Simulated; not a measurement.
# YSb2Rh2, r2SCAN +U: a self-consistent calculation at fixed positions

Program: an electronic-structure code (development build), plane waves with its own PAW datasets. The cell is a known structure type with other elements put in, then strained and with its atoms displaced. It was generated, and needn't be a real material.

## Input

Lengths are in Å, energies in eV and positions fractional. Keys for the starting density, mixing and convergence are left out.

```yaml
crystal:
  lattice:
    - [-0.011789, 4.432164, 0.001234]
    - [4.427272, -0.011789, -0.035898]
    - [2.251913, 2.208668, -5.554104]
  atoms:
    - { symbol: "Y", position: [0.983932, 0.01747, 0.996308] }
    - { symbol: Sb, position: [0.354474, 0.378641, 0.291551] }
    - { symbol: Sb, position: [0.594478, 0.67842, 0.721379] }
    - { symbol: Rh, position: [0.738662, 0.209385, 0.497765] }
    - { symbol: Rh, position: [0.230655, 0.719229, 0.49044] }
kpoints:
  mp_grid: { grid: [5, 5, 3], shift: [0.5, 0.5, 0.0] }
magnetization:
  spin_polarized: false
scf:
  occupations: { method: fermi_dirac }
  lower_state_search: "off"
hamiltonian:
  pseudopotentials: { kind: paw }
  xc: r2scan
  hubbard:
    projectors: all-electron-ortho-atomic
    sites: [{ species: Rh, l: d, u_eff: 0.78 }]
basis:
  ecutwfc: 500
```

## Result

- Free energy: -29689.3236 eV per cell, -5937.8647 eV per atom (its zero depends on the PAW datasets)
- Energy extrapolated to zero smearing: -29689.2615 eV per cell
- Valence electrons: 75
- k-points at the start of the run: 38
- Spin: not polarised

Electrons near each atom are the smooth valence density's integral over a sphere (radii in Å: Y 1.40, Sb 1.40, Rh 1.40). The spheres may overlap, only waves up to 11 Å⁻¹ are summed, and the values aren't ionic charges.

| Atom | Electrons |
|---|---|
| Y 1 | 8.65 |
| Sb 2 | 13.56 |
| Sb 3 | 13.54 |
| Rh 4 | 16.75 |
| Rh 5 | 16.68 |

Eigenvalues of the Hubbard occupation matrices (for one spin):

- Rh 4 4d: 0.85 0.86 0.86 0.88 0.89
- Rh 5 4d: 0.85 0.86 0.86 0.88 0.88

Long-wave Fourier components of the smooth valence density, as its integral over the cell times exp(-iG·r), in electrons:

| h k l | d, Å | Re | Im |
|---|---|---|---|
| 0 0 1 | 5.536 | -26.6 | -0.68 |
| 0 1 1 | 4.133 | -7.48 | 2.48 |
| 1 0 0 | 4.115 | -8.29 | -1.79 |
| 1 0 1 | 4.114 | -5.50 | -0.66 |
| 0 1 0 | 4.088 | -5.03 | 1.70 |
| 1 -1 0 | 3.140 | 0.06 | 10.1 |
| 1 1 1 | 3.124 | 2.62 | -8.94 |
| 0 1 2 | 2.857 | 18.9 | -4.24 |
| 1 0 -1 | 2.837 | 18.5 | 3.16 |
| 1 0 2 | 2.836 | 22.2 | 2.22 |
| 0 1 -1 | 2.813 | 18.8 | -2.95 |
| 0 0 2 | 2.768 | 9.58 | 2.93 |
| 1 -1 -1 | 2.745 | 23.7 | -2.70 |
| 1 1 2 | 2.733 | 17.8 | 8.39 |

This state isn't known to be the ground state.
